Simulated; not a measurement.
# KClO3, a composed functional: a self-consistent calculation at fixed positions

Program: an electronic-structure code (development build), plane waves with its own PAW datasets. The cell is a known structure type with other elements put in, at an estimated volume, with no exact symmetry. It was generated, and needn't be a real material.

## Input

Lengths are in Å, energies in eV and positions fractional. Keys for the starting density, mixing and convergence are left out.

```yaml
crystal:
  lattice:
    - [4.41129863, 0.04546353, 0.08248536]
    - [0.35307165, 4.26308908, 0.09287751]
    - [0.39278517, 0.36788933, 4.39848208]
  atoms:
    - { symbol: K, position: [0.011983, 0.000951, 0.986884] }
    - { symbol: Cl, position: [0.4924, 0.497584, 0.513105] }
    - { symbol: O, position: [0.589132, 0.578058, 0.129148] }
    - { symbol: O, position: [0.1179, 0.59276, 0.597028] }
    - { symbol: O, position: [0.59411, 0.114176, 0.540086] }
kpoints:
  mp_grid: { grid: [4, 4, 4], shift: [0.5, 0.5, 0.5] }
magnetization:
  spin_polarized: false
scf:
  occupations: { method: fermi_dirac }
  lower_state_search: "off"
hamiltonian:
  pseudopotentials: { kind: paw }
  xc: { exchange: rpbe, correlation: lda }
basis:
  ecutwfc: 420
```

## Result

- Free energy: -4389.7466 eV per cell, -877.9493 eV per atom (its zero depends on the PAW datasets)
- Energy extrapolated to zero smearing: -4389.7466 eV per cell
- Valence electrons: 34
- k-points at the start of the run: 32
- Spin: not polarised

Electrons near each atom are the smooth valence density's integral over a sphere (radii in Å: K 1.40, Cl 1.28, O 0.95). The spheres may overlap, only waves up to 11 Å⁻¹ are summed, and the values aren't ionic charges.

| Atom | Electrons |
|---|---|
| K 1 | 7.85 |
| Cl 2 | 7.11 |
| O 3 | 5.59 |
| O 4 | 5.62 |
| O 5 | 5.64 |

Long-wave Fourier components of the smooth valence density, as the integral over the cell of the density times exp(-iG·r), in electrons:

| h k l | d, Å | Re | Im |
|---|---|---|---|
| 0 0 1 | 4.382 | -3.81 | 1.43 |
| 1 0 0 | 4.372 | -3.04 | 1.50 |
| 0 1 0 | 4.238 | -3.07 | 1.82 |
| 1 0 1 | 3.260 | 10.1 | 5.52 |
| 0 1 1 | 3.216 | 6.67 | 4.15 |
| 1 1 0 | 3.176 | 8.69 | 4.61 |
| 1 0 -1 | 2.953 | 3.39 | -2.36 |
| 1 -1 0 | 2.925 | 3.55 | -0.39 |
| 0 1 -1 | 2.901 | 4.16 | 0.56 |
| 1 1 1 | 2.775 | -0.69 | -11.9 |
| 1 -1 -1 | 2.438 | 11.5 | 4.73 |
| 1 -1 1 | 2.428 | 10.6 | -5.74 |
| 1 1 -1 | 2.407 | 10.0 | -7.48 |
| 0 0 2 | 2.191 | 8.98 | -8.01 |

This state isn't known to be the ground state.
